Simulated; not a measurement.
# SbYb, r2SCAN: a self-consistent calculation at fixed positions

Program: an electronic-structure code (development build), plane waves with its own PAW datasets. The cell is a known structure type with other elements put in, then strained and with its atoms displaced. It was generated, and needn't be a real material.

## Input

Lengths are in Å, energies in eV and positions fractional. Keys for the starting density, mixing and convergence are left out.

```yaml
crystal:
  lattice:
    - [0.113972, 2.768269, 2.715097]
    - [2.839089, 0.04716, 2.78191]
    - [2.855745, 2.851738, 0.030504]
  atoms:
    - { symbol: Sb, position: [0.447793, 0.496151, 0.558598] }
    - { symbol: Yb, position: [0.957688, 0.988182, 0.00197] }
kpoints:
  mp_grid: { grid: [6, 6, 6], shift: [0.0, 0.0, 0.0] }
magnetization:
  spin_polarized: false
scf:
  occupations: { method: fermi_dirac }
  lower_state_search: "off"
hamiltonian:
  pseudopotentials: { kind: paw }
  xc: r2scan
basis:
  ecutwfc: 500
```

## Result

- Free energy: -20305.4650 eV per cell, -10152.7325 eV per atom (its zero depends on the PAW datasets)
- Energy extrapolated to zero smearing: -20305.4151 eV per cell
- Valence electrons: 39
- k-points at the start of the run: 112
- Spin: not polarised

Electrons near each atom are the smooth valence density's integral over a sphere (radii in Å: Sb 1.40, Yb 1.40). The spheres may overlap, only waves up to 11 Å⁻¹ are summed, and the values aren't ionic charges.

| Atom | Electrons |
|---|---|
| Sb 1 | 13.64 |
| Yb 2 | 22.46 |

Long-wave Fourier components of the smooth valence density, as the integral over the cell of the density times exp(-iG·r), in electrons:

| h k l | d, Å | Re | Im |
|---|---|---|---|
| 1 1 1 | 3.270 | 6.75 | 5.73 |
| 0 0 1 | 3.222 | 8.27 | 3.22 |
| 0 1 0 | 3.199 | 7.58 | 1.04 |
| 1 0 0 | 3.097 | 7.45 | 1.44 |
| 0 1 1 | 2.787 | 23.5 | -1.87 |
| 1 0 1 | 2.784 | 23.5 | 3.58 |
| 1 1 0 | 2.732 | 22.3 | 7.98 |
| 1 1 2 | 2.018 | 16.8 | 1.52 |
| 1 2 1 | 1.987 | 16.6 | 4.65 |
| 0 1 -1 | 1.964 | 16.8 | 3.17 |
| 2 1 1 | 1.936 | 14.8 | 8.10 |
| 1 -1 0 | 1.925 | 16.4 | 3.82 |
| 1 0 -1 | 1.917 | 15.1 | 6.63 |
| 1 2 2 | 1.714 | 4.69 | 5.41 |

This state isn't known to be the ground state.
